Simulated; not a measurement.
# Si2PrRh2, PBE: a self-consistent calculation at fixed positions

Program: an electronic-structure code (development build), plane waves with its own PAW datasets. The cell is a known structure type with other elements put in, at an estimated volume. It was generated, and needn't be a real material.

## Input

Lengths are in Å, energies in eV and positions fractional. Keys for the starting density, mixing and convergence are left out.

```yaml
crystal:
  lattice:
    - [0.0, 4.235134, 0.0]
    - [4.235134, 0.0, 0.0]
    - [2.117567, 2.117567, -4.881583]
  atoms:
    - { symbol: Si, position: [0.375, 0.375, 0.25] }
    - { symbol: Si, position: [0.625, 0.625, 0.75] }
    - { symbol: Pr, position: [0.0, 0.0, 0.0] }
    - { symbol: Rh, position: [0.75, 0.25, 0.5] }
    - { symbol: Rh, position: [0.25, 0.75, 0.5] }
kpoints:
  mp_grid: { grid: [5, 5, 4], shift: [0.5, 0.5, 0.5] }
magnetization:
  spin_polarized: false
scf:
  occupations: { method: fermi_dirac, width: 0.0532 }
  lower_state_search: "off"
hamiltonian:
  pseudopotentials: { kind: paw }
  xc: pbe
basis:
  ecutwfc: 420
```

## Result

- Free energy: -21016.5309 eV per cell, -4203.3062 eV per atom (its zero depends on the PAW datasets)
- Energy extrapolated to zero smearing: -21016.4575 eV per cell
- Valence electrons: 55
- k-points at the start of the run: 30
- Spin: not polarised

Electrons near each atom are the smooth valence density's integral over a sphere (radii in Å: Si 1.40, Pr 1.40, Rh 1.40). The spheres may overlap, only waves up to 11 Å⁻¹ are summed, and the values aren't ionic charges.

| Atom | Electrons |
|---|---|
| Si 1 | 3.72 |
| Si 2 | 3.72 |
| Pr 3 | 10.39 |
| Rh 4 | 16.44 |
| Rh 5 | 16.44 |

Long-wave Fourier components of the smooth valence density, as its integral over the cell times exp(-iG·r), in electrons:

| h k l | d, Å | Re | Im |
|---|---|---|---|
| 0 0 1 | 4.882 | -19.1 | 0.00 |
| 0 1 0 | 3.885 | 4.91 | 0.00 |
| 0 1 1 | 3.885 | 4.91 | 0.00 |
| 1 0 0 | 3.885 | 4.91 | 0.00 |
| 1 0 1 | 3.885 | 4.91 | 0.00 |
| 1 1 1 | 2.995 | -13.8 | 0.00 |
| 1 -1 0 | 2.995 | -13.8 | 0.00 |
| 0 1 2 | 2.580 | 5.21 | 0.00 |
| 0 1 -1 | 2.580 | 5.21 | 0.00 |
| 1 0 2 | 2.580 | 5.21 | 0.00 |
| 1 0 -1 | 2.580 | 5.21 | 0.00 |
| 1 1 0 | 2.553 | 22.5 | 0.00 |
| 1 1 2 | 2.553 | 22.5 | 0.00 |
| 1 -1 1 | 2.553 | 22.5 | 0.00 |

This state isn't known to be the ground state.
